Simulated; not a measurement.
# Sn2S4, a composed functional: a self-consistent calculation at fixed positions

Program: an electronic-structure code (development build), plane waves with its own PAW datasets. The cell is a known structure type with other elements put in, at an estimated volume, with no exact symmetry. It was generated, and needn't be a real material.

## Input

Lengths are in Å, energies in eV and positions fractional. Keys for the starting density, mixing and convergence are left out.

```yaml
crystal:
  lattice:
    - [5.28921115, 2.93271747, 0.05099625]
    - [-1.84025079, 3.06639813, -0.01262688]
    - [3.61330235, -0.06105906, 5.23337405]
  atoms:
    - { symbol: Sn, position: [0.967468, 0.975323, 0.030242] }
    - { symbol: Sn, position: [0.532978, 0.397138, 0.968255] }
    - { symbol: S, position: [0.197879, 0.106312, 0.268751] }
    - { symbol: S, position: [0.718218, 0.523176, 0.284543] }
    - { symbol: S, position: [0.31697, 0.324448, 0.717513] }
    - { symbol: S, position: [0.820324, 0.818312, 0.722144] }
kpoints:
  mp_grid: { grid: [4, 5, 4], shift: [0.5, 0.0, 0.0] }
magnetization:
  spin_polarized: false
scf:
  occupations: { method: gaussian, width: 0.0302 }
  lower_state_search: "off"
hamiltonian:
  pseudopotentials: { kind: paw }
  xc: { exchange: b88, correlation: lyp }
basis:
  ecutwfc: 420
```

## Result

- Free energy: -15705.8472 eV per cell, -2617.6412 eV per atom (its zero depends on the PAW datasets)
- Energy extrapolated to zero smearing: -15705.8472 eV per cell
- Valence electrons: 52
- k-points at the start of the run: 40
- Spin: not polarised

Electrons near each atom are the smooth valence density's integral over a sphere (radii in Å: Sn 1.40, S 1.32). The spheres may overlap, only waves up to 11 Å⁻¹ are summed, and the values aren't ionic charges.

| Atom | Electrons |
|---|---|
| Sn 1 | 12.66 |
| Sn 2 | 12.49 |
| S 3 | 5.43 |
| S 4 | 5.64 |
| S 5 | 5.39 |
| S 6 | 5.56 |

Long-wave Fourier components of the smooth valence density, as its integral over the cell times exp(-iG·r), in electrons:

| h k l | d, Å | Re | Im |
|---|---|---|---|
| 1 0 1 | 5.264 | 0.20 | -0.58 |
| 0 0 1 | 5.201 | 18.8 | 0.07 |
| 1 0 0 | 5.188 | 0.65 | 4.54 |
| 0 1 -1 | 3.387 | 2.39 | -1.18 |
| 0 1 0 | 3.373 | 0.92 | -5.44 |
| 1 -1 1 | 3.123 | 9.10 | -3.21 |
| 1 1 0 | 3.031 | 10.9 | 5.24 |
| 1 0 2 | 3.030 | -1.06 | -2.92 |
| 2 0 1 | 3.022 | 10.7 | 0.78 |
| 1 0 -1 | 2.986 | 0.02 | 6.48 |
| 1 -1 2 | 2.695 | 8.09 | -3.45 |
| 1 -1 0 | 2.660 | 18.8 | -8.24 |
| 2 0 2 | 2.632 | 22.1 | -1.06 |
| 1 1 1 | 2.622 | 6.25 | 3.56 |

This state isn't known to be the ground state.
